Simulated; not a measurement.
# BiNaH6, ωPBEh: a self-consistent calculation at fixed positions

Program: an electronic-structure code (development build), plane waves with its own PAW datasets. The cell is a known structure type with other elements put in, at an estimated volume. It was generated, and needn't be a real material.

## Input

Lengths are in Å, energies in eV and positions fractional. Keys for the starting density, mixing and convergence are left out.

```yaml
crystal:
  lattice:
    - [4.958089, 0.0, 0.0]
    - [-2.479044, 4.293834, 0.0]
    - [0.0, -2.862553, 4.582088]
  atoms:
    - { symbol: Bi, position: [0.0, 0.0, 0.0] }
    - { symbol: Na, position: [0.5, 0.0, 0.5] }
    - { symbol: H, position: [0.399, 0.214, 0.24] }
    - { symbol: H, position: [0.026, 0.425, 0.24] }
    - { symbol: H, position: [0.815, 0.841, 0.24] }
    - { symbol: H, position: [0.601, 0.786, 0.76] }
    - { symbol: H, position: [0.974, 0.575, 0.76] }
    - { symbol: H, position: [0.185, 0.159, 0.76] }
kpoints:
  mp_grid: { grid: [3, 3, 2], shift: [0, 0, 0] }
magnetization:
  spin_polarized: false
scf:
  occupations: { method: fermi_dirac, width: 0.0142 }
hamiltonian:
  pseudopotentials: { kind: paw }
  xc: wpbeh
basis:
  ecutwfc: 420
```

## Result

The hybrid ran on the mesh above. Its free energy and density were then corrected to a 5×5×4 mesh, by adding the change that a PBE run showed between the two meshes.

- Free energy: -13965.9293 eV per cell, -1745.7412 eV per atom (its zero depends on the PAW datasets)
- Valence electrons: 30
- k-points at the start of the run: 10
- Spin: not polarised

Electrons near each atom are the smooth valence density's integral over a sphere (radii in Å: Bi 1.40, Na 1.40, H 0.66). The spheres may overlap, only waves up to 11 Å⁻¹ are summed, and the values aren't ionic charges.

| Atom | Electrons |
|---|---|
| Bi 1 | 13.08 |
| Na 2 | 8.24 |
| H 3 | 0.67 |
| H 4 | 0.67 |
| H 5 | 0.67 |
| H 6 | 0.67 |
| H 7 | 0.67 |
| H 8 | 0.67 |

Long-wave Fourier components of the smooth valence density, as its integral over the cell times exp(-iG·r), in electrons:

| h k l | d, Å | Re | Im |
|---|---|---|---|
| 0 0 1 | 4.582 | 3.65 | 0.00 |
| 0 1 -1 | 4.098 | 3.84 | 0.00 |
| 1 0 0 | 4.098 | 3.84 | 0.00 |
| 1 -1 0 | 4.098 | 3.84 | 0.00 |
| 1 -1 1 | 3.642 | 16.2 | 0.00 |
| 0 1 0 | 3.642 | 16.2 | 0.00 |
| 1 0 -1 | 3.642 | 16.2 | 0.00 |
| 0 1 -2 | 2.683 | 13.5 | 0.00 |
| 1 0 1 | 2.683 | 13.5 | 0.00 |
| 1 -1 -1 | 2.683 | 13.5 | 0.00 |
| 1 1 -1 | 2.479 | 10.7 | 0.00 |
| 1 -2 1 | 2.479 | 10.7 | 0.00 |
| 2 -1 0 | 2.479 | 10.7 | 0.00 |
| 0 1 1 | 2.315 | -0.98 | 0.00 |

This state isn't known to be the ground state.
